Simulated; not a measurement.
# CsCdO6N3, r2SCAN: a self-consistent calculation at fixed positions

Program: an electronic-structure code (development build), plane waves with its own PAW datasets. The cell is a known structure type with other elements put in, at an estimated volume. It was generated, and needn't be a real material.

## Input

Lengths are in Å, energies in eV and positions fractional. Keys for the starting density, mixing and convergence are left out.

```yaml
crystal:
  lattice:
    - [3.902976, 2.253385, 3.129942]
    - [-3.902976, 2.253385, 3.129942]
    - [0.0, -4.506771, 3.129942]
  atoms:
    - { symbol: Cs, position: [0.6396, 0.6395, 0.6396] }
    - { symbol: Cd, position: [0.1096, 0.1095, 0.1096] }
    - { symbol: O, position: [0.9275, 0.1641, 0.6814] }
    - { symbol: O, position: [0.6814, 0.9275, 0.1641] }
    - { symbol: O, position: [0.1641, 0.6814, 0.9275] }
    - { symbol: "N", position: [0.1245, 0.1745, 0.5631] }
    - { symbol: "N", position: [0.5631, 0.1245, 0.1745] }
    - { symbol: "N", position: [0.1745, 0.5631, 0.1245] }
    - { symbol: O, position: [0.3232, 0.1657, 0.6846] }
    - { symbol: O, position: [0.6846, 0.3232, 0.1657] }
    - { symbol: O, position: [0.1657, 0.6846, 0.3232] }
kpoints:
  mp_grid: { grid: [4, 4, 4], shift: [0.0, 0.0, 0.0] }
magnetization:
  spin_polarized: false
scf:
  occupations: { method: fermi_dirac }
  lower_state_search: "off"
hamiltonian:
  pseudopotentials: { kind: paw }
  xc: r2scan
basis:
  ecutwfc: 500
```

## Result

- Free energy: -18512.0881 eV per cell, -1682.9171 eV per atom (its zero depends on the PAW datasets)
- Energy extrapolated to zero smearing: -18512.0881 eV per cell
- Valence electrons: 80
- k-points at the start of the run: 36
- Spin: not polarised

Electrons near each atom are the smooth valence density's integral over a sphere (radii in Å: Cs 1.40, Cd 1.40, O 0.95, N 1.02). The spheres may overlap, only waves up to 11 Å⁻¹ are summed, and the values aren't ionic charges.

| Atom | Electrons |
|---|---|
| Cs 1 | 6.69 |
| Cd 2 | 18.43 |
| O 3 | 5.92 |
| O 4 | 5.92 |
| O 5 | 5.92 |
| N 6 | 5.88 |
| N 7 | 5.88 |
| N 8 | 5.88 |
| O 9 | 5.91 |
| O 10 | 5.91 |
| O 11 | 5.90 |

Long-wave Fourier components of the smooth valence density, as its integral over the cell times exp(-iG·r), in electrons:

| h k l | d, Å | Re | Im |
|---|---|---|---|
| 0 0 1 | 5.486 | 14.0 | -13.4 |
| 1 0 0 | 5.486 | 14.0 | -13.4 |
| 0 1 0 | 5.486 | 14.0 | -13.4 |
| 1 0 -1 | 3.903 | 7.52 | -2.98 |
| 0 1 -1 | 3.903 | 7.52 | 2.99 |
| 1 -1 0 | 3.903 | 7.52 | 2.97 |
| 1 1 0 | 3.856 | 5.29 | -8.03 |
| 0 1 1 | 3.856 | 5.29 | -8.03 |
| 1 0 1 | 3.856 | 5.28 | -8.03 |
| 1 1 -1 | 3.180 | -1.79 | 6.15 |
| 1 -1 1 | 3.180 | -1.80 | 6.13 |
| 1 -1 -1 | 3.180 | -1.79 | -6.15 |
| 1 1 1 | 3.130 | 10.3 | -1.82 |
| 0 0 2 | 2.743 | -7.03 | -28.6 |

This state isn't known to be the ground state.
